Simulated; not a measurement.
# Cu4Y, a composed functional: a self-consistent calculation at fixed positions

Program: an electronic-structure code (development build), plane waves with its own PAW datasets. The cell is a crystal's, with a point defect. It was generated, and needn't be a real material.

## Input

Lengths are in Å, energies in eV and positions fractional. Keys for the starting density, mixing and convergence are left out.

```yaml
crystal:
  lattice:
    - [5.362019, 0.024778, 0.1351]
    - [-2.659551, 4.348601, -0.172526]
    - [0.11059, -0.099225, 4.029059]
  atoms:
    - { symbol: Cu, position: [0.455199, 0.972515, 0.492964], spin: 1.0 }
    - { symbol: Cu, position: [0.056631, 0.553823, 0.494069], spin: 1.0 }
    - { symbol: Cu, position: [0.387806, 0.715547, 0.981781], spin: 1.0 }
    - { symbol: Cu, position: [0.674633, 0.362327, 0.956712], spin: 1.0 }
    - { symbol: "Y", position: [0.005379, 0.95875, 0.027062] }
kpoints:
  mp_grid: { grid: [2, 3, 3], shift: [0, 0, 0] }
magnetization:
  spin_polarized: true
scf:
  occupations: { method: fermi_dirac }
hamiltonian:
  pseudopotentials: { kind: paw }
  xc: { preset: r2scan0, exx: 0.272 }
basis:
  ecutwfc: 500
```

## Result

The hybrid ran on the mesh above. Its free energy and density were then corrected to a 4×4×5 mesh, by adding the change that an r2SCAN run showed between the two meshes.

- Free energy: -30373.1566 eV per cell, -6074.6313 eV per atom (its zero depends on the PAW datasets)
- Valence electrons: 87
- k-points at the start of the run: 10
- Spin: collinear
- Total spin moment of the cell: about 0.6 μB

Electrons near each atom are the smooth valence density's integral over a sphere (radii in Å: Cu 1.40, Y 1.40). The spheres may overlap, only waves up to 11 Å⁻¹ are summed, and the values aren't ionic charges. The spin moments are the program's own, from other spheres that don't overlap.

| Atom | Electrons | Spin moment, μB |
|---|---|---|
| Cu 1 | 18.83 | 0.02 |
| Cu 2 | 18.74 | 0.02 |
| Cu 3 | 18.64 | 0.02 |
| Cu 4 | 18.47 | 0.03 |
| Y 5 | 8.71 | 0.08 |

Long-wave Fourier components of the smooth valence density, as the integral over the cell of the density times exp(-iG·r), in electrons:

| h k l | d, Å | Re | Im |
|---|---|---|---|
| 1 0 0 | 4.587 | -13.5 | -6.76 |
| 1 -1 0 | 4.540 | -40.7 | -4.46 |
| 0 1 0 | 4.357 | -6.76 | 13.9 |
| 0 0 1 | 4.021 | 6.08 | 3.77 |
| 1 -1 1 | 3.121 | 24.2 | -2.32 |
| 1 0 1 | 3.054 | -14.9 | 8.41 |
| 0 1 -1 | 3.030 | -9.79 | 1.27 |
| 1 0 -1 | 2.995 | -9.18 | 16.0 |
| 1 -1 -1 | 2.910 | 19.5 | 1.63 |
| 0 1 1 | 2.885 | -6.03 | -6.39 |
| 2 -1 0 | 2.678 | 30.6 | 4.89 |
| 1 1 0 | 2.566 | 5.55 | -7.69 |
| 1 -2 0 | 2.541 | 28.4 | 10.7 |
| 2 0 0 | 2.293 | 18.5 | 0.49 |

This state isn't known to be the ground state. The atoms' spin moments are those before the correction to the finer mesh.
